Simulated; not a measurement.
# EuC2Pb2I2F2, PBEsol: a self-consistent calculation at fixed positions

Program: an electronic-structure code (development build), plane waves with its own PAW datasets. The cell is a stack of two films. It was generated, and needn't be a real material.

## Input

Lengths are in Å, energies in eV and positions fractional. Keys for the starting density, mixing and convergence are left out.

```yaml
crystal:
  lattice:
    - [4.20677, 0.008906, 0.017686]
    - [-0.008906, -4.156667, 0.05003]
    - [0.055163, -0.156049, 13.319357]
  atoms:
    - { symbol: Eu, position: [0.115252, 0.506156, 0.121193] }
    - { symbol: C, position: [0.609127, 0.011228, 0.172246] }
    - { symbol: C, position: [0.595652, 0.00136, 0.084917] }
    - { symbol: Pb, position: [0.924753, 0.641476, 0.431563] }
    - { symbol: Pb, position: [0.421613, 0.143507, 0.902429] }
    - { symbol: I, position: [0.913332, 0.651127, 0.782645] }
    - { symbol: I, position: [0.414693, 0.163077, 0.563992] }
    - { symbol: F, position: [0.933175, 0.163083, 0.325347] }
    - { symbol: F, position: [0.414438, 0.623548, 0.335313] }
kpoints:
  mp_grid: { grid: [4, 4, 2], shift: [0.0, 0.0, 0.0] }
magnetization:
  spin_polarized: false
scf:
  occupations: { method: cold, width: 0.0144 }
  lower_state_search: "off"
hamiltonian:
  pseudopotentials: { kind: paw }
  xc: pbesol
basis:
  ecutwfc: 420
```

## Result

- Free energy: -49123.9617 eV per cell, -5458.2180 eV per atom (its zero depends on the PAW datasets)
- Energy extrapolated to zero smearing: -49123.9616 eV per cell
- Valence electrons: 101
- k-points at the start of the run: 20
- Spin: not polarised

Electrons near each atom are the smooth valence density's integral over a sphere (radii in Å: Eu 1.40, C 1.06, Pb 1.40, I 1.40, F 0.96). The spheres may overlap, only waves up to 11 Å⁻¹ are summed, and the values aren't ionic charges.

| Atom | Electrons |
|---|---|
| Eu 1 | 14.55 |
| C 2 | 4.31 |
| C 3 | 4.42 |
| Pb 4 | 11.75 |
| Pb 5 | 11.86 |
| I 6 | 14.99 |
| I 7 | 15.05 |
| F 8 | 6.60 |
| F 9 | 6.61 |

Long-wave Fourier components of the smooth valence density, as its integral over the cell times exp(-iG·r), in electrons:

| h k l | d, Å | Re | Im |
|---|---|---|---|
| 0 0 1 | 13.316 | -2.90 | -4.16 |
| 0 0 2 | 6.658 | 1.67 | 6.17 |
| 0 0 3 | 4.439 | -16.3 | -9.78 |
| 1 0 0 | 4.207 | 4.22 | -5.13 |
| 0 1 0 | 4.156 | -7.80 | -1.53 |
| 1 0 1 | 4.021 | -1.88 | -8.44 |
| 1 0 -1 | 4.002 | 3.67 | 2.00 |
| 0 1 1 | 3.994 | -0.31 | 5.67 |
| 0 1 -1 | 3.941 | -1.65 | -6.45 |
| 1 0 2 | 3.570 | -23.1 | -3.68 |
| 0 1 2 | 3.564 | -0.84 | -13.2 |
| 1 0 -2 | 3.543 | -4.13 | -14.1 |
| 0 1 -2 | 3.488 | 16.6 | -11.0 |
| 0 0 4 | 3.329 | -18.3 | -17.2 |

This state isn't known to be the ground state.
